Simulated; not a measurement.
# FeBr2, HSE06: a self-consistent calculation at fixed positions

Program: an electronic-structure code (development build), plane waves with its own PAW datasets. The cell is strained, with displaced atoms. It was generated, and needn't be a real material.

## Input

Lengths are in Å, energies in eV and positions fractional. Keys for the starting density, mixing and convergence are left out.

```yaml
crystal:
  lattice:
    - [3.866046, -0.043461, 0.04315]
    - [-1.970661, 3.368003, -0.120546]
    - [0.071188, -0.188541, 6.491093]
  atoms:
    - { symbol: Fe, position: [0.977173, 0.982844, 0.992271] }
    - { symbol: Br, position: [0.331889, 0.624064, 0.231145] }
    - { symbol: Br, position: [0.665036, 0.324346, 0.74461] }
kpoints:
  mp_grid: { grid: [3, 3, 2], shift: [0, 0, 0] }
magnetization:
  spin_polarized: false
scf:
  occupations: { method: fermi_dirac }
hamiltonian:
  pseudopotentials: { kind: paw }
  xc: hse06
basis:
  ecutwfc: 420
```

## Result

The hybrid ran on the mesh above. Its free energy and density were then corrected to a 5×5×3 mesh, by adding the change that a PBE run showed between the two meshes.

- Free energy: -10049.3476 eV per cell, -3349.7825 eV per atom (its zero depends on the PAW datasets)
- Valence electrons: 30
- k-points at the start of the run: 10
- Spin: not polarised

Electrons near each atom are the smooth valence density's integral over a sphere (radii in Å: Fe 1.40, Br 1.40). The spheres may overlap, only waves up to 11 Å⁻¹ are summed, and the values aren't ionic charges.

| Atom | Electrons |
|---|---|
| Fe 1 | 14.94 |
| Br 2 | 6.05 |
| Br 3 | 6.04 |

Long-wave Fourier components of the smooth valence density, as the integral over the cell of the density times exp(-iG·r), in electrons:

| h k l | d, Å | Re | Im |
|---|---|---|---|
| 0 0 1 | 6.482 | 15.1 | 0.75 |
| 1 -1 0 | 3.377 | 9.28 | 0.86 |
| 0 1 0 | 3.341 | 7.92 | 0.64 |
| 1 0 0 | 3.315 | 8.43 | 1.68 |
| 0 0 2 | 3.241 | 5.38 | 0.16 |
| 1 -1 1 | 3.056 | 16.6 | 0.58 |
| 0 1 -1 | 3.043 | 6.54 | 0.25 |
| 1 0 -1 | 2.964 | 15.8 | 0.77 |
| 1 0 1 | 2.938 | 6.16 | 1.75 |
| 1 -1 -1 | 2.938 | 6.24 | 1.05 |
| 0 1 1 | 2.902 | 15.0 | 2.70 |
| 0 1 -2 | 2.397 | 11.5 | 0.12 |
| 1 -1 2 | 2.396 | 11.4 | 1.32 |
| 1 0 -2 | 2.330 | 11.3 | 0.23 |

This state isn't known to be the ground state. Spin polarisation was switched off, and a magnetic state may lie much lower.
